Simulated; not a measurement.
# Nb3Mn3Ge3F, PBE: a self-consistent calculation at fixed positions

Program: an electronic-structure code (development build), plane waves with its own PAW datasets. The cell is a crystal's, with a point defect. It was generated, and needn't be a real material.

## Input

Lengths are in Å, energies in eV and positions fractional. Keys for the starting density, mixing and convergence are left out.

```yaml
crystal:
  lattice:
    - [6.802563, 0.001925, 0.007914]
    - [-3.399614, 5.874445, -0.030441]
    - [0.004394, -0.016979, 3.777235]
  atoms:
    - { symbol: Nb, position: [0.611402, 0.005714, 0.494476] }
    - { symbol: Nb, position: [0.445536, 0.416582, 0.497323] }
    - { symbol: Nb, position: [0.012023, 0.601453, 0.511052] }
    - { symbol: Mn, position: [0.276596, 0.029184, 0.998887] }
    - { symbol: Mn, position: [0.724619, 0.726167, 0.975946] }
    - { symbol: Mn, position: [0.02226, 0.251873, 0.993722] }
    - { symbol: Ge, position: [0.337636, 0.666885, 0.950313] }
    - { symbol: Ge, position: [0.655672, 0.3405, 0.975357] }
    - { symbol: Ge, position: [0.999144, 0.00298, 0.517493] }
    - { symbol: F, position: [0.292838, 0.021811, 0.472826] }
kpoints:
  mp_grid: { grid: [3, 3, 5], shift: [0.0, 0.5, 0.5] }
magnetization:
  spin_polarized: false
scf:
  occupations: { method: gaussian, width: 0.1641 }
  lower_state_search: "off"
hamiltonian:
  pseudopotentials: { kind: paw }
  xc: pbe
basis:
  ecutwfc: 420
```

## Result

- Free energy: -39042.9567 eV per cell, -3904.2957 eV per atom (its zero depends on the PAW datasets)
- Energy extrapolated to zero smearing: -39042.8702 eV per cell
- Valence electrons: 133
- k-points at the start of the run: 23
- Spin: not polarised

Electrons near each atom are the smooth valence density's integral over a sphere (radii in Å: Nb 1.40, Mn 1.40, Ge 1.40, F 0.96). The spheres may overlap, only waves up to 11 Å⁻¹ are summed, and the values aren't ionic charges.

| Atom | Electrons |
|---|---|
| Nb 1 | 11.19 |
| Nb 2 | 11.33 |
| Nb 3 | 11.12 |
| Mn 4 | 15.30 |
| Mn 5 | 14.64 |
| Mn 6 | 14.49 |
| Ge 7 | 13.31 |
| Ge 8 | 13.49 |
| Ge 9 | 13.54 |
| F 10 | 6.92 |

Long-wave Fourier components of the smooth valence density, as its integral over the cell times exp(-iG·r), in electrons:

| h k l | d, Å | Re | Im |
|---|---|---|---|
| 1 0 0 | 5.889 | -1.39 | -5.68 |
| 1 -1 0 | 5.886 | 9.20 | -7.51 |
| 0 1 0 | 5.875 | 9.71 | -2.79 |
| 0 0 1 | 3.777 | 14.8 | 7.80 |
| 2 -1 0 | 3.401 | 2.97 | 15.1 |
| 1 1 0 | 3.395 | 6.12 | -14.3 |
| 1 -2 0 | 3.393 | 11.2 | -7.81 |
| 0 1 -1 | 3.190 | -8.45 | 1.10 |
| 1 -1 1 | 3.188 | -3.03 | 5.38 |
| 1 0 -1 | 3.183 | -5.93 | 1.91 |
| 1 0 1 | 3.176 | -7.66 | 1.54 |
| 1 -1 -1 | 3.169 | 1.34 | 4.43 |
| 0 1 1 | 3.164 | -14.5 | -4.71 |
| 2 0 0 | 2.944 | 0.36 | -3.66 |

This state isn't known to be the ground state.
